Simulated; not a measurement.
# O4F4In4, a composed functional: a self-consistent calculation at fixed positions

Program: an electronic-structure code (development build), plane waves with its own PAW datasets. The cell is a slab in vacuum. It was generated, and needn't be a real material.

## Input

Lengths are in Å, energies in eV and positions fractional. Keys for the starting density, mixing and convergence are left out.

```yaml
crystal:
  lattice:
    - [5.538658, 0.0, 0.0]
    - [2.300043, -5.843843, 0.0]
    - [0.0, 0.0, 17.686692]
  atoms:
    - { symbol: O, position: [0.469228, 0.873789, 0.22329] }
    - { symbol: O, position: [0.99522, 0.013158, 0.021506] }
    - { symbol: O, position: [0.962228, 0.840573, 0.226941] }
    - { symbol: O, position: [0.797045, 0.274743, 0.153614] }
    - { symbol: F, position: [0.367721, 0.1439, 0.089667] }
    - { symbol: F, position: [0.874622, 0.658319, 0.089572] }
    - { symbol: F, position: [0.39306, 0.657204, 0.08792] }
    - { symbol: F, position: [0.203748, 0.364992, 0.224275] }
    - { symbol: In, position: [0.608951, 0.320439, 0.041835] }
    - { symbol: In, position: [0.804805, 0.593545, 0.203892] }
    - { symbol: In, position: [0.152032, 0.978828, 0.135446] }
    - { symbol: In, position: [0.617626, 0.14019, 0.246043] }
kpoints:
  mp_grid: { grid: [4, 3, 1], shift: [0.5, 0.5, 0.0] }
magnetization:
  spin_polarized: false
scf:
  occupations: { method: methfessel_paxton, width: 0.087 }
  lower_state_search: "off"
hamiltonian:
  pseudopotentials: { kind: paw }
  xc: { exchange: slater, correlation: pbe }
basis:
  ecutwfc: 420
```

## Result

- Free energy: -26926.2408 eV per cell, -2243.8534 eV per atom (its zero depends on the PAW datasets)
- Energy extrapolated to zero smearing: -26926.2425 eV per cell
- Valence electrons: 104
- k-points at the start of the run: 6
- Spin: not polarised

Electrons near each atom are the smooth valence density's integral over a sphere (radii in Å: O 0.95, F 0.96, In 1.40). The spheres may overlap, only waves up to 11 Å⁻¹ are summed, and the values aren't ionic charges.

| Atom | Electrons |
|---|---|
| O 1 | 5.54 |
| O 2 | 5.33 |
| O 3 | 5.52 |
| O 4 | 5.55 |
| F 5 | 6.67 |
| F 6 | 6.59 |
| F 7 | 6.62 |
| F 8 | 6.61 |
| In 9 | 11.23 |
| In 10 | 11.64 |
| In 11 | 11.59 |
| In 12 | 11.40 |

Long-wave Fourier components of the smooth valence density, as its integral over the cell times exp(-iG·r), in electrons:

| h k l | d, Å | Re | Im |
|---|---|---|---|
| 0 0 1 | 17.687 | 54.7 | -73.2 |
| 0 0 2 | 8.843 | -18.2 | -56.4 |
| 0 0 3 | 5.896 | -21.2 | -3.36 |
| 0 1 0 | 5.844 | 8.42 | -6.52 |
| 0 1 1 | 5.549 | 1.54 | -10.8 |
| 0 1 -1 | 5.549 | 4.61 | 1.24 |
| 1 0 0 | 5.154 | -1.72 | 9.79 |
| 1 0 1 | 4.948 | 7.18 | 2.80 |
| 1 0 -1 | 4.948 | -7.84 | 1.85 |
| 0 1 2 | 4.875 | -2.29 | -6.42 |
| 0 1 -2 | 4.875 | -3.02 | -2.43 |
| 1 1 0 | 4.845 | 4.75 | 1.38 |
| 1 1 1 | 4.672 | 13.1 | 2.04 |
| 1 1 -1 | 4.672 | 10.9 | -9.06 |

This state isn't known to be the ground state.
